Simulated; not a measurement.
# ZrN, PBE: a self-consistent calculation at fixed positions

Program: an electronic-structure code (development build), plane waves with its own PAW datasets. The cell is a known structure type with other elements put in, then strained and with its atoms displaced. It was generated, and needn't be a real material.

## Input

Lengths are in Å, energies in eV and positions fractional. Keys for the starting density, mixing and convergence are left out.

```yaml
crystal:
  lattice:
    - [2.949982, 0.002516, 0.00058]
    - [0.002516, 2.952691, 0.003525]
    - [0.00058, 0.003525, 2.936059]
  atoms:
    - { symbol: Zr, position: [0.510587, 0.501935, 0.487475] }
    - { symbol: "N", position: [0.991404, 0.988083, 0.99522] }
kpoints:
  mp_grid: { grid: [6, 6, 6], shift: [0.5, 0.5, 0.0] }
magnetization:
  spin_polarized: false
scf:
  occupations: { method: fermi_dirac }
  lower_state_search: "off"
hamiltonian:
  pseudopotentials: { kind: paw }
  xc: pbe
basis:
  ecutwfc: 420
```

## Result

- Free energy: -4569.3490 eV per cell, -2284.6745 eV per atom (its zero depends on the PAW datasets)
- Energy extrapolated to zero smearing: -4569.3312 eV per cell
- Valence electrons: 17
- k-points at the start of the run: 108
- Spin: not polarised

Electrons near each atom are the smooth valence density's integral over a sphere (radii in Å: Zr 1.40, N 1.02). The spheres may overlap, only waves up to 11 Å⁻¹ are summed, and the values aren't ionic charges.

| Atom | Electrons |
|---|---|
| Zr 1 | 10.12 |
| N 2 | 4.75 |

Long-wave Fourier components of the smooth valence density, as its integral over the cell times exp(-iG·r), in electrons:

| h k l | d, Å | Re | Im |
|---|---|---|---|
| 0 1 0 | 2.953 | -2.41 | 0.34 |
| 1 0 0 | 2.950 | -2.39 | 0.58 |
| 0 0 1 | 2.936 | -2.36 | -0.36 |
| 1 1 0 | 2.089 | 5.60 | 0.01 |
| 1 -1 0 | 2.085 | 5.60 | -0.23 |
| 0 1 1 | 2.084 | 5.59 | 0.46 |
| 1 0 1 | 2.081 | 5.58 | 0.23 |
| 1 0 -1 | 2.081 | 5.55 | -0.44 |
| 0 1 -1 | 2.079 | 5.56 | -0.21 |
| 1 1 1 | 1.704 | -0.77 | 0.21 |
| 1 -1 -1 | 1.701 | -0.73 | 0.21 |
| 1 1 -1 | 1.700 | -0.73 | 0.46 |
| 1 -1 1 | 1.699 | -0.74 | -0.04 |
| 0 2 0 | 1.476 | 2.29 | 0.11 |

This state isn't known to be the ground state.
